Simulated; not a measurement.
# Mn2In4S7, r2SCAN: a self-consistent calculation at fixed positions

Program: an electronic-structure code (development build), plane waves with its own PAW datasets. The cell is a crystal's, with a point defect. It was generated, and needn't be a real material.

## Input

Lengths are in Å, energies in eV and positions fractional. Keys for the starting density, mixing and convergence are left out.

```yaml
crystal:
  lattice:
    - [0.003227, 5.362462, 5.367337]
    - [5.371104, 0.018963, 5.351602]
    - [5.377008, 5.35263, 0.013059]
  atoms:
    - { symbol: Mn, position: [0.004236, 0.005002, 0.992795] }
    - { symbol: Mn, position: [0.260697, 0.249295, 0.250135] }
    - { symbol: In, position: [0.611906, 0.629477, 0.629601] }
    - { symbol: In, position: [0.123035, 0.621961, 0.63129] }
    - { symbol: In, position: [0.621542, 0.628038, 0.124307] }
    - { symbol: In, position: [0.637575, 0.125041, 0.624256] }
    - { symbol: S, position: [0.381586, 0.381372, 0.388773] }
    - { symbol: S, position: [0.380593, 0.387365, 0.846304] }
    - { symbol: S, position: [0.865824, 0.409878, 0.859621] }
    - { symbol: S, position: [0.85084, 0.380436, 0.375282] }
    - { symbol: S, position: [0.858265, 0.859184, 0.875746] }
    - { symbol: S, position: [0.380146, 0.855056, 0.383986] }
    - { symbol: S, position: [0.859528, 0.865605, 0.398835] }
kpoints:
  mp_grid: { grid: [3, 3, 3], shift: [0.5, 0.0, 0.5] }
magnetization:
  spin_polarized: false
scf:
  occupations: { method: cold, width: 0.0125 }
  lower_state_search: "off"
hamiltonian:
  pseudopotentials: { kind: paw }
  xc: r2scan
basis:
  ecutwfc: 500
```

## Result

- Free energy: -36596.7584 eV per cell, -2815.1353 eV per atom (its zero depends on the PAW datasets)
- Energy extrapolated to zero smearing: -36596.7585 eV per cell
- Valence electrons: 124
- k-points at the start of the run: 14
- Spin: not polarised

Electrons near each atom are the smooth valence density's integral over a sphere (radii in Å: Mn 1.40, In 1.40, S 1.32). The spheres may overlap, only waves up to 11 Å⁻¹ are summed, and the values aren't ionic charges.

| Atom | Electrons |
|---|---|
| Mn 1 | 13.93 |
| Mn 2 | 14.09 |
| In 3 | 11.42 |
| In 4 | 11.47 |
| In 5 | 11.44 |
| In 6 | 11.44 |
| S 7 | 5.37 |
| S 8 | 5.39 |
| S 9 | 5.39 |
| S 10 | 5.38 |
| S 11 | 5.40 |
| S 12 | 5.37 |
| S 13 | 5.34 |

Long-wave Fourier components of the smooth valence density, as its integral over the cell times exp(-iG·r), in electrons:

| h k l | d, Å | Re | Im |
|---|---|---|---|
| 1 1 1 | 6.200 | -7.83 | -0.30 |
| 1 0 0 | 6.195 | -1.43 | 7.07 |
| 0 0 1 | 6.180 | -7.20 | 1.63 |
| 0 1 0 | 6.171 | -7.65 | 0.70 |
| 0 1 1 | 5.372 | -0.60 | -4.59 |
| 1 1 0 | 5.353 | 0.56 | 4.66 |
| 1 0 1 | 5.348 | 0.75 | 5.84 |
| 2 1 1 | 3.794 | 27.1 | -4.79 |
| 1 1 2 | 3.793 | 19.9 | -1.17 |
| 1 0 -1 | 3.793 | 26.9 | -2.05 |
| 1 2 1 | 3.791 | 20.1 | 0.12 |
| 1 -1 0 | 3.787 | 27.0 | 0.65 |
| 0 1 -1 | 3.773 | 20.0 | 1.02 |
| 1 2 2 | 3.240 | 19.2 | -24.9 |

This state isn't known to be the ground state.
